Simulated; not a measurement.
# O, r2SCAN: a self-consistent calculation at fixed positions

Program: an electronic-structure code (development build), plane waves with its own PAW datasets. The system is an isolated atom, molecule or cluster in a periodic box.

## Input

Lengths are in Å, energies in eV and positions fractional. Keys for the starting density, mixing and convergence are left out.

```yaml
crystal:
  lattice:
    - [11.700431, 0.0, 0.0]
    - [0.0, 10.254519, 0.0]
    - [0.0, 0.0, 9.708828]
  atoms:
    - { symbol: O, position: [0.949736, 0.845007, 0.556848] }
kpoints:
  mp_grid: { grid: [1, 1, 1], shift: [0.0, 0.0, 0.0] }
magnetization:
  spin_polarized: false
scf:
  occupations: { method: gaussian, width: 0.0181 }
  lower_state_search: "off"
hamiltonian:
  pseudopotentials: { kind: paw }
  xc: r2scan
basis:
  ecutwfc: 500
```

## Result

- Free energy: -560.2902 eV per cell, -560.2902 eV per atom (its zero depends on the PAW datasets)
- Energy extrapolated to zero smearing: -560.2763 eV per cell
- Valence electrons: 6
- k-points at the start of the run: 1
- Spin: not polarised

Electrons near each atom are the smooth valence density's integral over a sphere (radii in Å: O 0.95). The spheres may overlap, only waves up to 11 Å⁻¹ are summed, and the values aren't ionic charges.

| Atom | Electrons |
|---|---|
| O 1 | 5.02 |

Long-wave Fourier components of the smooth valence density, as its integral over the cell times exp(-iG·r), in electrons:

| h k l | d, Å | Re | Im |
|---|---|---|---|
| 1 0 0 | 11.700 | 5.56 | 1.82 |
| 0 1 0 | 10.255 | 3.26 | 4.80 |
| 0 0 1 | 9.709 | -5.41 | 2.02 |
| 1 1 0 | 7.712 | 1.57 | 5.43 |
| 1 -1 0 | 7.712 | 4.48 | -3.46 |
| 1 0 1 | 7.472 | -5.63 | 0.23 |
| 1 0 -1 | 7.472 | -4.41 | -3.51 |
| 0 1 1 | 7.050 | -4.56 | -3.23 |
| 0 1 -1 | 7.050 | -1.33 | -5.43 |
| 1 1 1 | 6.039 | -3.25 | -4.38 |
| 1 1 -1 | 6.039 | 0.41 | -5.44 |
| 1 -1 1 | 6.039 | -2.88 | 4.64 |
| 1 -1 -1 | 6.039 | -5.21 | 1.62 |
| 2 0 0 | 5.850 | 4.38 | 3.20 |

This state isn't known to be the ground state.
